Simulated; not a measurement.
# Th4Mg8, r2SCAN: a self-consistent calculation at fixed positions

Program: an electronic-structure code (development build), plane waves with its own PAW datasets. The cell is strained, with displaced atoms. It was generated, and needn't be a real material.

## Input

Lengths are in Å, energies in eV and positions fractional. Keys for the starting density, mixing and convergence are left out.

```yaml
crystal:
  lattice:
    - [-4.401461, -0.000415, 4.384217]
    - [4.431201, -0.023225, 4.413957]
    - [-0.02281, 8.745023, -0.02364]
  atoms:
    - { symbol: Th, position: [0.017768, 0.038629, 0.019309] }
    - { symbol: Th, position: [0.521933, 0.483832, 0.479784] }
    - { symbol: Th, position: [0.004208, 0.501487, 0.269218] }
    - { symbol: Th, position: [0.477801, 0.981701, 0.737352] }
    - { symbol: Mg, position: [0.985968, 0.24867, 0.638787] }
    - { symbol: Mg, position: [0.543876, 0.73115, 0.106033] }
    - { symbol: Mg, position: [0.296303, 0.498919, 0.855803] }
    - { symbol: Mg, position: [0.724679, 0.024208, 0.368673] }
    - { symbol: Mg, position: [0.273312, 0.997302, 0.36414] }
    - { symbol: Mg, position: [0.737347, 0.492789, 0.873725] }
    - { symbol: Mg, position: [0.046788, 0.744475, 0.604484] }
    - { symbol: Mg, position: [0.46743, 0.282719, 0.134147] }
kpoints:
  mp_grid: { grid: [3, 3, 2], shift: [0.5, 0.5, 0.5] }
magnetization:
  spin_polarized: false
scf:
  occupations: { method: fermi_dirac }
  lower_state_search: "off"
hamiltonian:
  pseudopotentials: { kind: paw }
  xc: r2scan
basis:
  ecutwfc: 500
```

## Result

- Free energy: -68388.1944 eV per cell, -5699.0162 eV per atom (its zero depends on the PAW datasets)
- Energy extrapolated to zero smearing: -68388.0113 eV per cell
- Valence electrons: 128
- k-points at the start of the run: 9
- Spin: not polarised

Electrons near each atom are the smooth valence density's integral over a sphere (radii in Å: Th 1.40, Mg 1.40). The spheres may overlap, only waves up to 11 Å⁻¹ are summed, and the values aren't ionic charges.

| Atom | Electrons |
|---|---|
| Th 1 | 8.39 |
| Th 2 | 8.45 |
| Th 3 | 8.45 |
| Th 4 | 8.40 |
| Mg 5 | 8.88 |
| Mg 6 | 8.92 |
| Mg 7 | 8.94 |
| Mg 8 | 8.93 |
| Mg 9 | 8.94 |
| Mg 10 | 8.91 |
| Mg 11 | 8.91 |
| Mg 12 | 8.98 |

Long-wave Fourier components of the smooth valence density, as its integral over the cell times exp(-iG·r), in electrons:

| h k l | d, Å | Re | Im |
|---|---|---|---|
| 0 0 1 | 8.745 | -2.09 | -2.32 |
| 0 1 0 | 6.254 | -3.55 | -3.56 |
| 1 0 0 | 6.212 | -5.87 | -2.14 |
| 0 1 -1 | 5.105 | -7.76 | 7.55 |
| 0 1 1 | 5.069 | -10.6 | -9.28 |
| 1 0 -1 | 5.065 | -11.8 | -6.19 |
| 1 0 1 | 5.064 | -7.33 | 8.40 |
| 1 -1 0 | 4.416 | 1.72 | -0.97 |
| 1 1 0 | 4.399 | 3.66 | -4.44 |
| 0 0 2 | 4.372 | -2.35 | 0.99 |
| 1 -1 1 | 3.950 | 9.52 | 0.14 |
| 1 1 -1 | 3.938 | -2.93 | -9.32 |
| 1 -1 -1 | 3.934 | 15.3 | 6.06 |
| 1 1 1 | 3.921 | 3.82 | 0.04 |

This state isn't known to be the ground state.
